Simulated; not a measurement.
# LuPt3, PBE: a self-consistent calculation at fixed positions

Program: an electronic-structure code (development build), plane waves with its own PAW datasets. The cell is a known structure type with other elements put in, then strained and with its atoms displaced. It was generated, and needn't be a real material.

## Input

Lengths are in Å, energies in eV and positions fractional. Keys for the starting density, mixing and convergence are left out.

```yaml
crystal:
  lattice:
    - [4.055828, -0.024761, -0.055357]
    - [-0.024761, 4.201488, -0.01611]
    - [-0.055357, -0.01611, 4.071024]
  atoms:
    - { symbol: Lu, position: [0.981882, 0.97009, 0.010614] }
    - { symbol: Pt, position: [0.044894, 0.568634, 0.495112] }
    - { symbol: Pt, position: [0.483784, 0.01017, 0.561757] }
    - { symbol: Pt, position: [0.468816, 0.501445, 0.973276] }
kpoints:
  mp_grid: { grid: [5, 4, 5], shift: [0.0, 0.0, 0.5] }
magnetization:
  spin_polarized: false
scf:
  occupations: { method: fermi_dirac }
  lower_state_search: "off"
hamiltonian:
  pseudopotentials: { kind: paw }
  xc: pbe
basis:
  ecutwfc: 420
```

## Result

- Free energy: -52304.2438 eV per cell, -13076.0610 eV per atom (its zero depends on the PAW datasets)
- Energy extrapolated to zero smearing: -52304.1939 eV per cell
- Valence electrons: 79
- k-points at the start of the run: 51
- Spin: not polarised

Electrons near each atom are the smooth valence density's integral over a sphere (radii in Å: Lu 1.40, Pt 1.40). The spheres may overlap, only waves up to 11 Å⁻¹ are summed, and the values aren't ionic charges.

| Atom | Electrons |
|---|---|
| Lu 1 | 23.22 |
| Pt 2 | 17.14 |
| Pt 3 | 17.10 |
| Pt 4 | 17.07 |

Long-wave Fourier components of the smooth valence density, as its integral over the cell times exp(-iG·r), in electrons:

| h k l | d, Å | Re | Im |
|---|---|---|---|
| 0 1 0 | 4.201 | 7.30 | 8.82 |
| 0 0 1 | 4.070 | 7.19 | 5.65 |
| 1 0 0 | 4.054 | 6.08 | -5.49 |
| 1 -1 0 | 2.935 | 6.35 | -2.49 |
| 0 1 -1 | 2.935 | 5.39 | -2.02 |
| 1 0 -1 | 2.912 | 5.35 | 10.9 |
| 0 1 1 | 2.911 | 6.58 | 0.92 |
| 1 1 0 | 2.900 | 7.98 | 13.5 |
| 1 0 1 | 2.834 | 6.89 | -3.23 |
| 1 -1 -1 | 2.397 | 38.6 | 5.65 |
| 1 1 -1 | 2.390 | 35.8 | 3.25 |
| 1 -1 1 | 2.365 | 38.3 | 0.64 |
| 1 1 1 | 2.334 | 35.5 | -1.75 |
| 0 2 0 | 2.101 | 30.5 | -1.44 |

This state isn't known to be the ground state.
